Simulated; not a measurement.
# Sr4Tl2, a composed functional: a self-consistent calculation at fixed positions

Program: an electronic-structure code (development build), plane waves with its own PAW datasets. The cell is a known structure type with other elements put in, then strained and with its atoms displaced. It was generated, and needn't be a real material.

## Input

Lengths are in Å, energies in eV and positions fractional. Keys for the starting density, mixing and convergence are left out.

```yaml
crystal:
  lattice:
    - [0.070771, 4.869332, -0.01372]
    - [4.868145, 0.070771, -0.017445]
    - [2.499808, 2.493921, -8.4539]
  atoms:
    - { symbol: Sr, position: [0.530605, 0.991651, 0.983277] }
    - { symbol: Sr, position: [0.000117, 0.527058, 0.987352] }
    - { symbol: Sr, position: [0.350287, 0.355671, 0.329821] }
    - { symbol: Sr, position: [0.670088, 0.649874, 0.655147] }
    - { symbol: Tl, position: [0.142234, 0.122643, 0.716003] }
    - { symbol: Tl, position: [0.851459, 0.858537, 0.260519] }
kpoints:
  mp_grid: { grid: [2, 2, 1], shift: [0, 0, 0] }
magnetization:
  spin_polarized: false
scf:
  occupations: { method: fermi_dirac }
hamiltonian:
  pseudopotentials: { kind: paw }
  xc:
    exchange: pbe
    correlation: pbe
    exx: { coeff: 0.12, omega: 0.286 }
basis:
  ecutwfc: 420
```

## Result

The hybrid ran on the mesh above. Its free energy and density were then corrected to a 4×4×2 mesh, by adding the change that a PBE run showed between the two meshes.

- Free energy: -37073.5360 eV per cell, -6178.9227 eV per atom (its zero depends on the PAW datasets)
- Valence electrons: 66
- k-points at the start of the run: 4
- Spin: not polarised

Electrons near each atom are the smooth valence density's integral over a sphere (radii in Å: Sr 1.40, Tl 1.40). The spheres may overlap, only waves up to 11 Å⁻¹ are summed, and the values aren't ionic charges.

| Atom | Electrons |
|---|---|
| Sr 1 | 8.16 |
| Sr 2 | 8.16 |
| Sr 3 | 8.03 |
| Sr 4 | 8.03 |
| Tl 5 | 11.43 |
| Tl 6 | 11.41 |

Long-wave Fourier components of the smooth valence density, as its integral over the cell times exp(-iG·r), in electrons:

| h k l | d, Å | Re | Im |
|---|---|---|---|
| 0 0 1 | 8.438 | 5.08 | 0.96 |
| 0 1 1 | 4.685 | 7.40 | 3.24 |
| 1 0 1 | 4.684 | 7.75 | 2.55 |
| 1 0 0 | 4.670 | 4.88 | 2.03 |
| 0 1 0 | 4.667 | 5.19 | 2.46 |
| 0 0 2 | 4.219 | -10.9 | -0.85 |
| 0 1 2 | 3.693 | -3.10 | -0.54 |
| 1 0 2 | 3.691 | -2.14 | -1.11 |
| 1 0 -1 | 3.671 | -3.10 | 0.73 |
| 0 1 -1 | 3.668 | -2.43 | 0.58 |
| 1 1 1 | 3.493 | 15.6 | 2.75 |
| 1 -1 0 | 3.393 | 15.7 | -0.71 |
| 1 1 2 | 3.237 | -18.2 | -0.71 |
| 1 1 0 | 3.217 | -15.7 | 1.61 |

This state isn't known to be the ground state.
